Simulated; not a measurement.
# Cu2Cr2Ba2, r2SCAN: a self-consistent calculation at fixed positions

Program: an electronic-structure code (development build), plane waves with its own PAW datasets. The cell is a known structure type with other elements put in, at an estimated volume. It was generated, and needn't be a real material.

## Input

Lengths are in Å, energies in eV and positions fractional. Keys for the starting density, mixing and convergence are left out.

```yaml
crystal:
  lattice:
    - [4.29388, 0.0, 0.0]
    - [-2.14694, 3.718613, 0.0]
    - [0.0, 0.0, 8.57504]
  atoms:
    - { symbol: Cu, position: [0.3333, 0.6667, 0.75] }
    - { symbol: Cu, position: [0.6666, 0.3333, 0.25] }
    - { symbol: Cr, position: [0.3333, 0.6667, 0.25] }
    - { symbol: Cr, position: [0.6666, 0.3333, 0.75] }
    - { symbol: Ba, position: [0.0, 0.0, 0.0] }
    - { symbol: Ba, position: [0.0, 0.0, 0.5] }
kpoints:
  mp_grid: { grid: [5, 5, 2], shift: [0.0, 0.0, 0.0] }
magnetization:
  spin_polarized: false
scf:
  occupations: { method: fermi_dirac }
  lower_state_search: "off"
hamiltonian:
  pseudopotentials: { kind: paw }
  xc: r2scan
basis:
  ecutwfc: 500
```

## Result

- Free energy: -31949.4166 eV per cell, -5324.9028 eV per atom (its zero depends on the PAW datasets)
- Energy extrapolated to zero smearing: -31949.2191 eV per cell
- Valence electrons: 86
- k-points at the start of the run: 18
- Spin: not polarised

Electrons near each atom are the smooth valence density's integral over a sphere (radii in Å: Cu 1.40, Cr 1.40, Ba 1.40). The spheres may overlap, only waves up to 11 Å⁻¹ are summed, and the values aren't ionic charges.

| Atom | Electrons |
|---|---|
| Cu 1 | 18.68 |
| Cu 2 | 18.68 |
| Cr 3 | 13.21 |
| Cr 4 | 13.21 |
| Ba 5 | 7.48 |
| Ba 6 | 7.48 |

Long-wave Fourier components of the smooth valence density, as its integral over the cell times exp(-iG·r), in electrons:

| h k l | d, Å | Re | Im |
|---|---|---|---|
| 0 0 2 | 4.287 | -44.5 | 0.00 |
| 0 1 0 | 3.719 | -16.9 | 0.00 |
| 1 0 0 | 3.719 | -16.9 | -0.01 |
| 1 -1 0 | 3.719 | -16.9 | -0.01 |
| 0 1 1 | 3.412 | -9.12 | 0.00 |
| 0 1 -1 | 3.412 | 9.12 | 0.00 |
| 1 0 1 | 3.412 | 9.12 | 0.00 |
| 1 0 -1 | 3.412 | -9.12 | 0.00 |
| 1 -1 1 | 3.412 | -9.12 | 0.00 |
| 1 -1 -1 | 3.412 | 9.12 | 0.00 |
| 0 1 2 | 2.809 | 29.0 | 0.00 |
| 0 1 -2 | 2.809 | 29.0 | 0.00 |
| 1 0 2 | 2.809 | 29.0 | 0.01 |
| 1 0 -2 | 2.809 | 29.0 | 0.01 |

This state isn't known to be the ground state.
